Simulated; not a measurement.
# SO4Mn, ωPBEh: a self-consistent calculation at fixed positions

Program: an electronic-structure code (development build), plane waves with its own PAW datasets. The cell is a known structure type with other elements put in, at an estimated volume. It was generated, and needn't be a real material.

## Input

Lengths are in Å, energies in eV and positions fractional. Keys for the starting density, mixing and convergence are left out.

```yaml
crystal:
  lattice:
    - [0.0, 3.59766026, 3.59766026]
    - [3.59766026, 0.0, 3.59766026]
    - [3.59766026, 3.59766026, 0.0]
  atoms:
    - { symbol: S, position: [0.0, 0.0, 0.0], spin: 0.0 }
    - { symbol: O, position: [0.88, 0.88, 0.88], spin: 0.0 }
    - { symbol: O, position: [0.88, 0.88, 0.36], spin: 0.0 }
    - { symbol: O, position: [0.36, 0.88, 0.88], spin: 0.0 }
    - { symbol: O, position: [0.88, 0.36, 0.88], spin: 0.0 }
    - { symbol: Mn, position: [0.75, 0.75, 0.75], spin: 4.5 }
kpoints:
  mp_grid: { grid: [3, 3, 3], shift: [0, 0, 0] }
magnetization:
  spin_polarized: true
scf:
  occupations: { method: fermi_dirac, width: 0.0361 }
hamiltonian:
  pseudopotentials: { kind: paw }
  xc: wpbeh
basis:
  ecutwfc: 420
```

## Result

The hybrid ran on the mesh above. Its free energy and density were then corrected to a 4×4×4 mesh, by adding the change that a PBE run showed between the two meshes.

- Free energy: -7064.9755 eV per cell, -1177.4959 eV per atom (its zero depends on the PAW datasets)
- Valence electrons: 45
- k-points at the start of the run: 4
- Spin: collinear
- Total spin moment of the cell: about 5.0 μB

Electrons near each atom are the smooth valence density's integral over a sphere (radii in Å: S 1.32, O 0.95, Mn 1.40). The spheres may overlap, only waves up to 11 Å⁻¹ are summed, and the values aren't ionic charges. The spin moments are the program's own, from other spheres that don't overlap.

| Atom | Electrons | Spin moment, μB |
|---|---|---|
| S 1 | 9.78 | 0.09 |
| O 2 | 6.18 | 0.07 |
| O 3 | 6.18 | 0.07 |
| O 4 | 6.18 | 0.07 |
| O 5 | 6.18 | 0.07 |
| Mn 6 | 18.41 | 3.21 |

Long-wave Fourier components of the smooth valence density, as the integral over the cell of the density times exp(-iG·r), in electrons:

| h k l | d, Å | Re | Im |
|---|---|---|---|
| 0 1 0 | 4.154 | 11.5 | 18.7 |
| 1 0 0 | 4.154 | 11.5 | 18.7 |
| 0 0 1 | 4.154 | 11.5 | 18.7 |
| 1 1 1 | 4.154 | 11.5 | -18.7 |
| 1 1 0 | 3.598 | -7.21 | 0.00 |
| 0 1 1 | 3.598 | -7.21 | 0.00 |
| 1 0 1 | 3.598 | -7.21 | 0.00 |
| 1 -1 0 | 2.544 | 10.9 | 0.00 |
| 0 1 -1 | 2.544 | 10.9 | 0.00 |
| 1 0 -1 | 2.544 | 10.9 | 0.00 |
| 1 2 1 | 2.544 | 10.9 | 0.00 |
| 2 1 1 | 2.544 | 10.9 | 0.00 |
| 1 1 2 | 2.544 | 10.9 | 0.00 |
| 0 2 1 | 2.170 | -3.61 | -3.26 |

This state isn't known to be the ground state. The atoms' spin moments are those before the correction to the finer mesh.
